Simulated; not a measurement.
# N3Al7Au2, PBE with spin-orbit coupling: a self-consistent calculation at fixed positions

Program: an electronic-structure code (development build), plane waves with its own PAW datasets. The cell is a known structure type with other elements put in, at an estimated volume. It was generated, and needn't be a real material.

## Input

Lengths are in Å, energies in eV and positions fractional. Keys for the starting density, mixing and convergence are left out.

```yaml
crystal:
  lattice:
    - [2.521354, 4.367108, 0.0]
    - [-2.521354, 4.367108, 0.0]
    - [0.0, -2.911405, 8.020665]
  atoms:
    - { symbol: "N", position: [0.1429, 0.1429, 0.4287] }
    - { symbol: "N", position: [0.8571, 0.8571, 0.5713] }
    - { symbol: Al, position: [0.581, 0.581, 0.254] }
    - { symbol: Al, position: [0.092, 0.581, 0.254] }
    - { symbol: Al, position: [0.581, 0.092, 0.254] }
    - { symbol: Al, position: [0.908, 0.419, 0.746] }
    - { symbol: Al, position: [0.419, 0.419, 0.746] }
    - { symbol: Al, position: [0.419, 0.908, 0.746] }
    - { symbol: Al, position: [0.5, 0.5, 0.5] }
    - { symbol: "N", position: [0.0, 0.0, 0.0] }
    - { symbol: Au, position: [0.3356, 0.3356, 0.0068] }
    - { symbol: Au, position: [0.6644, 0.6644, 0.9932] }
kpoints:
  mp_grid: { grid: [4, 4, 3], shift: [0.0, 0.0, 0.5] }
magnetization:
  noncollinear: true
  spin_orbit: true
scf:
  occupations: { method: fermi_dirac }
hamiltonian:
  pseudopotentials: { kind: paw_fr }
  xc: pbe
basis:
  ecutwfc: 420
```

## Result

- Free energy: -31272.3465 eV per cell, -2606.0289 eV per atom (its zero depends on the PAW datasets)
- Energy extrapolated to zero smearing: -31272.2283 eV per cell
- Valence electrons: 74
- k-points at the start of the run: 17
- Spin: spinor wavefunctions, with every site's spin moment under 0.01 μB

Electrons near each atom are the smooth valence density's integral over a sphere (radii in Å: N 1.02, Al 1.40, Au 1.40). The spheres may overlap, only waves up to 11 Å⁻¹ are summed, and the values aren't ionic charges.

| Atom | Electrons |
|---|---|
| N 1 | 4.27 |
| N 2 | 4.27 |
| Al 3 | 2.50 |
| Al 4 | 2.50 |
| Al 5 | 2.50 |
| Al 6 | 2.50 |
| Al 7 | 2.50 |
| Al 8 | 2.50 |
| Al 9 | 2.48 |
| N 10 | 4.26 |
| Au 11 | 18.23 |
| Au 12 | 18.23 |

Long-wave Fourier components of the smooth valence density, as its integral over the cell times exp(-iG·r), in electrons:

| h k l | d, Å | Re | Im |
|---|---|---|---|
| 0 0 1 | 8.021 | 28.6 | 0.00 |
| 1 1 -1 | 4.297 | -9.57 | 0.00 |
| 0 1 0 | 4.297 | -9.57 | 0.00 |
| 1 0 0 | 4.297 | -9.57 | 0.00 |
| 1 1 0 | 4.105 | -11.1 | 0.00 |
| 0 1 -1 | 4.105 | -11.1 | 0.00 |
| 1 0 -1 | 4.105 | -11.1 | 0.00 |
| 0 0 2 | 4.010 | 31.7 | 0.00 |
| 0 1 1 | 3.534 | -16.0 | 0.00 |
| 1 1 -2 | 3.534 | -16.0 | 0.00 |
| 1 0 1 | 3.534 | -16.0 | 0.00 |
| 1 1 1 | 3.234 | -8.22 | 0.00 |
| 0 1 -2 | 3.234 | -8.22 | 0.00 |
| 1 0 -2 | 3.234 | -8.22 | 0.00 |

A later search on this cell and these settings reached a state 9.9 meV per atom lower, so the state above isn't the ground state.
